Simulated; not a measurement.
# Ir3Be3Tl3, PBEsol: a self-consistent calculation at fixed positions

Program: an electronic-structure code (development build), plane waves with its own PAW datasets. The cell is a known structure type with other elements put in, at an estimated volume. It was generated, and needn't be a real material.

## Input

Lengths are in Å, energies in eV and positions fractional. Keys for the starting density, mixing and convergence are left out.

```yaml
crystal:
  lattice:
    - [6.912402, 0.0, 0.0]
    - [-3.456201, 5.986316, 0.0]
    - [0.0, 0.0, 3.410485]
  atoms:
    - { symbol: Ir, position: [0.585, 0.0, 0.5] }
    - { symbol: Ir, position: [0.415, 0.415, 0.5] }
    - { symbol: Ir, position: [0.0, 0.585, 0.5] }
    - { symbol: Be, position: [0.0, 0.0, 0.5] }
    - { symbol: Tl, position: [0.245, 0.0, 0.0] }
    - { symbol: Tl, position: [0.755, 0.755, 0.0] }
    - { symbol: Tl, position: [0.0, 0.245, 0.0] }
    - { symbol: Be, position: [0.3333, 0.6667, 0.0] }
    - { symbol: Be, position: [0.6667, 0.3333, 0.0] }
kpoints:
  mp_grid: { grid: [3, 3, 5], shift: [0.0, 0.0, 0.0] }
magnetization:
  spin_polarized: false
scf:
  occupations: { method: fermi_dirac, width: 0.0617 }
  lower_state_search: "off"
hamiltonian:
  pseudopotentials: { kind: paw }
  xc: pbesol
basis:
  ecutwfc: 420
```

## Result

- Free energy: -69548.9787 eV per cell, -7727.6643 eV per atom (its zero depends on the PAW datasets)
- Energy extrapolated to zero smearing: -69548.9500 eV per cell
- Valence electrons: 96
- k-points at the start of the run: 12
- Spin: not polarised

Electrons near each atom are the smooth valence density's integral over a sphere (radii in Å: Ir 1.40, Be 1.31, Tl 1.40). The spheres may overlap, only waves up to 11 Å⁻¹ are summed, and the values aren't ionic charges.

| Atom | Electrons |
|---|---|
| Ir 1 | 15.76 |
| Ir 2 | 15.76 |
| Ir 3 | 15.76 |
| Be 4 | 2.33 |
| Tl 5 | 11.56 |
| Tl 6 | 11.55 |
| Tl 7 | 11.56 |
| Be 8 | 1.71 |
| Be 9 | 1.71 |

Long-wave Fourier components of the smooth valence density, as its integral over the cell times exp(-iG·r), in electrons:

| h k l | d, Å | Re | Im |
|---|---|---|---|
| 0 1 0 | 5.986 | 0.85 | 0.00 |
| 1 0 0 | 5.986 | 0.85 | 0.00 |
| 1 -1 0 | 5.986 | 0.85 | 0.00 |
| 1 1 0 | 3.456 | -19.1 | 6.09 |
| 1 -2 0 | 3.456 | -19.1 | 6.09 |
| 2 -1 0 | 3.456 | -19.1 | -6.09 |
| 0 0 1 | 3.410 | -9.55 | 0.00 |
| 0 2 0 | 2.993 | 12.7 | 0.00 |
| 2 0 0 | 2.993 | 12.7 | 0.00 |
| 2 -2 0 | 2.993 | 12.7 | 0.00 |
| 0 1 1 | 2.963 | 13.3 | 0.00 |
| 0 1 -1 | 2.963 | 13.3 | 0.00 |
| 1 0 1 | 2.963 | 13.3 | 0.00 |
| 1 0 -1 | 2.963 | 13.3 | 0.00 |

This state isn't known to be the ground state.
